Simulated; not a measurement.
# Se4Si, PBE with spin-orbit coupling: a self-consistent calculation at fixed positions

Program: an electronic-structure code (development build), plane waves with its own PAW datasets. The cell is a known structure type with other elements put in, then strained and with its atoms displaced. It was generated, and needn't be a real material.

## Input

Lengths are in Å, energies in eV and positions fractional. Keys for the starting density, mixing and convergence are left out.

```yaml
crystal:
  lattice:
    - [-3.398582, 3.394878, 3.392881]
    - [3.387852, -3.38853, 3.375803]
    - [3.399346, 3.389293, -3.386533]
  atoms:
    - { symbol: Se, position: [0.35186, 0.348424, 0.351345] }
    - { symbol: Se, position: [0.648742, 0.006267, 0.987422] }
    - { symbol: Se, position: [0.990669, 0.994217, 0.655994] }
    - { symbol: Se, position: [0.999682, 0.648288, 0.001548] }
    - { symbol: Si, position: [0.996973, 0.007542, 0.994835] }
kpoints:
  mp_grid: { grid: [4, 4, 4], shift: [0.0, 0.5, 0.5] }
magnetization:
  noncollinear: true
  spin_orbit: true
scf:
  occupations: { method: gaussian, width: 0.0318 }
hamiltonian:
  pseudopotentials: { kind: paw_fr }
  xc: pbe
basis:
  ecutwfc: 420
```

## Result

- Free energy: -22509.1835 eV per cell, -4501.8367 eV per atom (its zero depends on the PAW datasets)
- Energy extrapolated to zero smearing: -22509.1815 eV per cell
- Valence electrons: 68
- k-points at the start of the run: 32
- Spin: spinor wavefunctions, with every site's spin moment under 0.01 μB

Electrons near each atom are the smooth valence density's integral over a sphere (radii in Å: Se 1.40, Si 1.40). The spheres may overlap, only waves up to 11 Å⁻¹ are summed, and the values aren't ionic charges.

| Atom | Electrons |
|---|---|
| Se 1 | 14.98 |
| Se 2 | 15.01 |
| Se 3 | 15.11 |
| Se 4 | 14.91 |
| Si 5 | 5.23 |

Long-wave Fourier components of the smooth valence density, as its integral over the cell times exp(-iG·r), in electrons:

| h k l | d, Å | Re | Im |
|---|---|---|---|
| 1 0 -1 | 4.800 | 15.4 | -0.10 |
| 0 0 1 | 4.799 | 13.8 | 1.38 |
| 1 -1 0 | 4.798 | 12.9 | -0.14 |
| 1 0 0 | 4.796 | 13.3 | 0.90 |
| 0 1 -1 | 4.787 | 14.0 | -2.27 |
| 0 1 0 | 4.785 | 13.5 | -0.32 |
| 1 -1 -1 | 3.394 | -24.8 | -0.05 |
| 1 -1 1 | 3.392 | -27.3 | -0.32 |
| 1 1 -1 | 3.384 | -23.5 | -0.43 |
| 2 -1 -1 | 2.773 | -3.28 | -27.2 |
| 2 -1 0 | 2.772 | -3.89 | -25.4 |
| 1 0 -2 | 2.772 | -4.13 | 26.9 |
| 2 0 -1 | 2.770 | -3.49 | -26.8 |
| 1 0 1 | 2.769 | -4.79 | 25.8 |

This state isn't known to be the ground state.
